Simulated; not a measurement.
# CoSe4SnV2, r2SCAN: a self-consistent calculation at fixed positions

Program: an electronic-structure code (development build), plane waves with its own PAW datasets. The cell is a known structure type with other elements put in, at an estimated volume. It was generated, and needn't be a real material.

## Input

Lengths are in Å, energies in eV and positions fractional. Keys for the starting density, mixing and convergence are left out.

```yaml
crystal:
  lattice:
    - [0.0, 5.71310095, 0.0]
    - [5.71310095, 0.0, 0.0]
    - [2.85655047, 2.85655047, -5.70271814]
  atoms:
    - { symbol: Co, position: [0.0, 0.0, 0.0] }
    - { symbol: Se, position: [0.3702, 0.3702, 0.7384] }
    - { symbol: Se, position: [0.6298, 0.1086, 0.2616] }
    - { symbol: Se, position: [0.8914, 0.8914, 0.7384] }
    - { symbol: Se, position: [0.1086, 0.6298, 0.2616] }
    - { symbol: Sn, position: [0.5, 0.5, 0.0] }
    - { symbol: V, position: [0.75, 0.25, 0.5] }
    - { symbol: V, position: [0.25, 0.75, 0.5] }
kpoints:
  mp_grid: { grid: [4, 4, 3], shift: [0.5, 0.5, 0.5] }
magnetization:
  spin_polarized: false
scf:
  occupations: { method: fermi_dirac }
  lower_state_search: "off"
hamiltonian:
  pseudopotentials: { kind: paw }
  xc: r2scan
basis:
  ecutwfc: 500
```

## Result

- Free energy: -38916.9073 eV per cell, -4864.6134 eV per atom (its zero depends on the PAW datasets)
- Energy extrapolated to zero smearing: -38916.7249 eV per cell
- Valence electrons: 121
- k-points at the start of the run: 16
- Spin: not polarised

Electrons near each atom are the smooth valence density's integral over a sphere (radii in Å: Co 1.39, Se 1.40, Sn 1.40, V 1.40). The spheres may overlap, only waves up to 11 Å⁻¹ are summed, and the values aren't ionic charges.

| Atom | Electrons |
|---|---|
| Co 1 | 16.48 |
| Se 2 | 15.26 |
| Se 3 | 15.26 |
| Se 4 | 15.26 |
| Se 5 | 15.26 |
| Sn 6 | 12.32 |
| V 7 | 12.15 |
| V 8 | 12.15 |

Long-wave Fourier components of the smooth valence density, as its integral over the cell times exp(-iG·r), in electrons:

| h k l | d, Å | Re | Im |
|---|---|---|---|
| 0 0 1 | 5.703 | 0.52 | 0.00 |
| 0 1 1 | 5.108 | 6.52 | 0.00 |
| 1 0 1 | 5.108 | 6.52 | 0.00 |
| 0 1 0 | 5.108 | 6.52 | 0.00 |
| 1 0 0 | 5.108 | 6.52 | 0.00 |
| 1 -1 0 | 4.040 | 4.68 | 0.00 |
| 1 1 1 | 4.040 | 4.68 | 0.00 |
| 1 1 2 | 3.296 | 39.6 | -45.9 |
| 1 -1 1 | 3.296 | 39.6 | 45.8 |
| 1 -1 -1 | 3.296 | 39.6 | -45.8 |
| 1 1 0 | 3.296 | 39.6 | 45.8 |
| 0 1 2 | 3.165 | 2.17 | 0.00 |
| 1 0 2 | 3.165 | 2.17 | 0.00 |
| 0 1 -1 | 3.165 | 2.17 | 0.00 |

This state isn't known to be the ground state.
